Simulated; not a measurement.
# S4Th4, PBE: a self-consistent calculation at fixed positions

Program: an electronic-structure code (development build), plane waves with its own PAW datasets. The cell is strained, with displaced atoms. It was generated, and needn't be a real material.

## Input

Lengths are in Å, energies in eV and positions fractional. Keys for the starting density, mixing and convergence are left out.

```yaml
crystal:
  lattice:
    - [-3.081518, 5.803547, 2.827537]
    - [2.918004, -3.077386, 5.842784]
    - [2.854552, 2.833419, -0.090258]
  atoms:
    - { symbol: S, position: [0.992832, 0.98391, 0.97063] }
    - { symbol: S, position: [0.994188, 0.51216, 0.46117] }
    - { symbol: S, position: [0.481403, 0.719947, 0.772277] }
    - { symbol: S, position: [0.469255, 0.247915, 0.30051] }
    - { symbol: Th, position: [0.227425, 0.362446, 0.806389] }
    - { symbol: Th, position: [0.237656, 0.872009, 0.353816] }
    - { symbol: Th, position: [0.790443, 0.163684, 0.51666] }
    - { symbol: Th, position: [0.757572, 0.615187, 0.180462] }
kpoints:
  mp_grid: { grid: [3, 3, 5], shift: [0.0, 0.0, 0.5] }
magnetization:
  spin_polarized: false
scf:
  occupations: { method: fermi_dirac }
  lower_state_search: "off"
hamiltonian:
  pseudopotentials: { kind: paw }
  xc: pbe
basis:
  ecutwfc: 420
```

## Result

- Free energy: -56555.5063 eV per cell, -7069.4383 eV per atom (its zero depends on the PAW datasets)
- Energy extrapolated to zero smearing: -56555.4117 eV per cell
- Valence electrons: 72
- k-points at the start of the run: 23
- Spin: not polarised

Electrons near each atom are the smooth valence density's integral over a sphere (radii in Å: S 1.32, Th 1.40). The spheres may overlap, only waves up to 11 Å⁻¹ are summed, and the values aren't ionic charges.

| Atom | Electrons |
|---|---|
| S 1 | 5.56 |
| S 2 | 5.76 |
| S 3 | 5.43 |
| S 4 | 5.56 |
| Th 5 | 8.68 |
| Th 6 | 8.60 |
| Th 7 | 8.64 |
| Th 8 | 8.67 |

Long-wave Fourier components of the smooth valence density, as its integral over the cell times exp(-iG·r), in electrons:

| h k l | d, Å | Re | Im |
|---|---|---|---|
| 0 1 0 | 7.072 | -2.78 | -1.45 |
| 1 0 0 | 6.776 | 5.07 | -1.37 |
| 1 -1 0 | 5.465 | 0.58 | -1.24 |
| 1 1 0 | 4.469 | 1.67 | -2.94 |
| 0 0 1 | 3.887 | -5.56 | -4.01 |
| 1 0 1 | 3.820 | 4.61 | -1.51 |
| 0 2 0 | 3.536 | -2.75 | -0.54 |
| 1 -1 1 | 3.497 | -2.73 | 3.76 |
| 0 1 1 | 3.437 | 2.44 | 2.31 |
| 1 -2 0 | 3.426 | -6.67 | -0.62 |
| 2 0 0 | 3.388 | -5.87 | 3.26 |
| 0 1 -1 | 3.377 | -4.21 | 4.96 |
| 2 -1 0 | 3.323 | -1.06 | -0.08 |
| 1 1 1 | 3.239 | -4.64 | -1.32 |

This state isn't known to be the ground state.
